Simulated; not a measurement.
# Te4Au2Cl2, PBE with spin-orbit coupling: a self-consistent calculation at fixed positions

Program: an electronic-structure code (development build), plane waves with its own PAW datasets. The cell is a known structure type with other elements put in, at an estimated volume, with no exact symmetry. It was generated, and needn't be a real material.

## Input

Lengths are in Å, energies in eV and positions fractional. Keys for the starting density, mixing and convergence are left out.

```yaml
crystal:
  lattice:
    - [3.88032646, 0.0040232, 0.03312154]
    - [1.93422472, -5.78565339, 0.02961023]
    - [-0.07228288, 0.01929379, -8.63885876]
  atoms:
    - { symbol: Te, position: [0.688323, 0.759675, 0.943596] }
    - { symbol: Te, position: [0.410902, 0.209287, 0.445231] }
    - { symbol: Te, position: [0.391003, 0.199155, 0.053543] }
    - { symbol: Te, position: [0.539654, 0.800875, 0.574712] }
    - { symbol: Au, position: [0.050363, 0.819386, 0.737668] }
    - { symbol: Au, position: [0.893607, 0.185953, 0.242128] }
    - { symbol: Cl, position: [0.829111, 0.347867, 0.800045] }
    - { symbol: Cl, position: [0.214876, 0.651588, 0.276298] }
kpoints:
  mp_grid: { grid: [5, 3, 2], shift: [0.0, 0.5, 0.5] }
magnetization:
  noncollinear: true
  spin_orbit: true
scf:
  occupations: { method: fermi_dirac }
hamiltonian:
  pseudopotentials: { kind: paw_fr }
  xc: pbe
basis:
  ecutwfc: 420
```

## Result

- Free energy: -56462.4033 eV per cell, -7057.8004 eV per atom (its zero depends on the PAW datasets)
- Energy extrapolated to zero smearing: -56462.3850 eV per cell
- Valence electrons: 116
- k-points at the start of the run: 15
- Spin: spinor wavefunctions, with every site's spin moment under 0.01 μB

Electrons near each atom are the smooth valence density's integral over a sphere (radii in Å: Te 1.40, Au 1.40, Cl 1.28). The spheres may overlap, only waves up to 11 Å⁻¹ are summed, and the values aren't ionic charges.

| Atom | Electrons |
|---|---|
| Te 1 | 14.23 |
| Te 2 | 14.20 |
| Te 3 | 14.24 |
| Te 4 | 14.45 |
| Au 5 | 18.37 |
| Au 6 | 18.11 |
| Cl 7 | 6.21 |
| Cl 8 | 6.17 |

Long-wave Fourier components of the smooth valence density, as its integral over the cell times exp(-iG·r), in electrons:

| h k l | d, Å | Re | Im |
|---|---|---|---|
| 0 0 1 | 8.638 | 1.15 | 1.63 |
| 0 1 0 | 5.788 | 19.2 | 0.18 |
| 0 1 -1 | 4.818 | 34.7 | -2.86 |
| 0 1 1 | 4.798 | -40.0 | -2.31 |
| 0 0 2 | 4.319 | -3.61 | -0.88 |
| 1 0 0 | 3.681 | -5.69 | 3.84 |
| 1 1 0 | 3.676 | -7.16 | 3.38 |
| 0 1 -2 | 3.469 | -2.23 | 4.15 |
| 0 1 2 | 3.454 | 3.71 | -8.15 |
| 1 0 -1 | 3.404 | 9.73 | 5.35 |
| 1 1 -1 | 3.404 | -5.51 | 4.56 |
| 1 0 1 | 3.369 | 2.10 | 10.8 |
| 1 1 1 | 3.362 | -5.07 | -3.42 |
| 0 2 0 | 2.894 | -48.8 | -2.82 |

This state isn't known to be the ground state.
